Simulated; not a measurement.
# Ga14Cs2, RPBE: a self-consistent calculation at fixed positions

Program: an electronic-structure code (development build), plane waves with its own PAW datasets. The cell is strained, with displaced atoms. It was generated, and needn't be a real material.

## Input

Lengths are in Å, energies in eV and positions fractional. Keys for the starting density, mixing and convergence are left out.

```yaml
crystal:
  lattice:
    - [6.57177, -0.029548, -0.012864]
    - [-3.311475, 5.75375, -0.00155]
    - [-3.313229, 1.914285, 9.700871]
  atoms:
    - { symbol: Ga, position: [0.466462, 0.547202, 0.38098] }
    - { symbol: Ga, position: [0.529413, 0.452701, 0.61872] }
    - { symbol: Ga, position: [0.222652, 0.786429, 0.22874] }
    - { symbol: Ga, position: [0.215258, 0.196848, 0.234039] }
    - { symbol: Ga, position: [0.796153, 0.773813, 0.234541] }
    - { symbol: Ga, position: [0.771143, 0.204474, 0.768372] }
    - { symbol: Ga, position: [0.213224, 0.21916, 0.767484] }
    - { symbol: Ga, position: [0.783236, 0.79763, 0.769806] }
    - { symbol: Ga, position: [0.811007, 0.18919, 0.050336] }
    - { symbol: Ga, position: [0.798706, 0.569088, 0.053856] }
    - { symbol: Ga, position: [0.423921, 0.196914, 0.045787] }
    - { symbol: Ga, position: [0.192469, 0.820448, 0.955949] }
    - { symbol: Ga, position: [0.557875, 0.799464, 0.946335] }
    - { symbol: Ga, position: [0.186436, 0.410472, 0.953941] }
    - { symbol: Cs, position: [0.806836, 0.195481, 0.414584] }
    - { symbol: Cs, position: [0.199256, 0.80503, 0.597583] }
kpoints:
  mp_grid: { grid: [3, 3, 2], shift: [0.5, 0.0, 0.0] }
magnetization:
  spin_polarized: false
scf:
  occupations: { method: cold, width: 0.015 }
  lower_state_search: "off"
hamiltonian:
  pseudopotentials: { kind: paw }
  xc: rpbe
basis:
  ecutwfc: 420
```

## Result

- Free energy: -64401.7547 eV per cell, -4025.1097 eV per atom (its zero depends on the PAW datasets)
- Energy extrapolated to zero smearing: -64401.7543 eV per cell
- Valence electrons: 200
- k-points at the start of the run: 10
- Spin: not polarised

Electrons near each atom are the smooth valence density's integral over a sphere (radii in Å: Ga 1.40, Cs 1.40). The spheres may overlap, only waves up to 11 Å⁻¹ are summed, and the values aren't ionic charges.

| Atom | Electrons |
|---|---|
| Ga 1 | 12.09 |
| Ga 2 | 12.10 |
| Ga 3 | 11.98 |
| Ga 4 | 11.96 |
| Ga 5 | 11.97 |
| Ga 6 | 11.97 |
| Ga 7 | 11.97 |
| Ga 8 | 11.96 |
| Ga 9 | 12.16 |
| Ga 10 | 12.22 |
| Ga 11 | 12.32 |
| Ga 12 | 12.20 |
| Ga 13 | 12.22 |
| Ga 14 | 12.23 |
| Cs 15 | 6.75 |
| Cs 16 | 6.76 |

Long-wave Fourier components of the smooth valence density, as its integral over the cell times exp(-iG·r), in electrons:

| h k l | d, Å | Re | Im |
|---|---|---|---|
| 0 0 1 | 9.697 | 48.1 | 0.00 |
| 0 1 0 | 5.633 | -4.53 | -1.13 |
| 1 -1 -1 | 5.620 | -3.58 | -1.02 |
| 1 0 0 | 5.571 | -8.80 | -1.37 |
| 0 1 1 | 5.333 | 22.6 | 0.77 |
| 1 -1 0 | 5.324 | 24.5 | -1.11 |
| 1 0 -1 | 5.300 | 19.7 | 0.68 |
| 0 0 2 | 4.848 | -4.45 | -0.66 |
| 0 1 -1 | 4.511 | -0.66 | -2.49 |
| 1 -1 -2 | 4.503 | 2.88 | -0.56 |
| 1 0 1 | 4.467 | 0.56 | -3.05 |
| 0 1 2 | 4.080 | -27.4 | -0.95 |
| 1 -1 1 | 4.077 | -25.3 | -0.81 |
| 1 0 -2 | 4.074 | -24.2 | -0.12 |

This state isn't known to be the ground state.
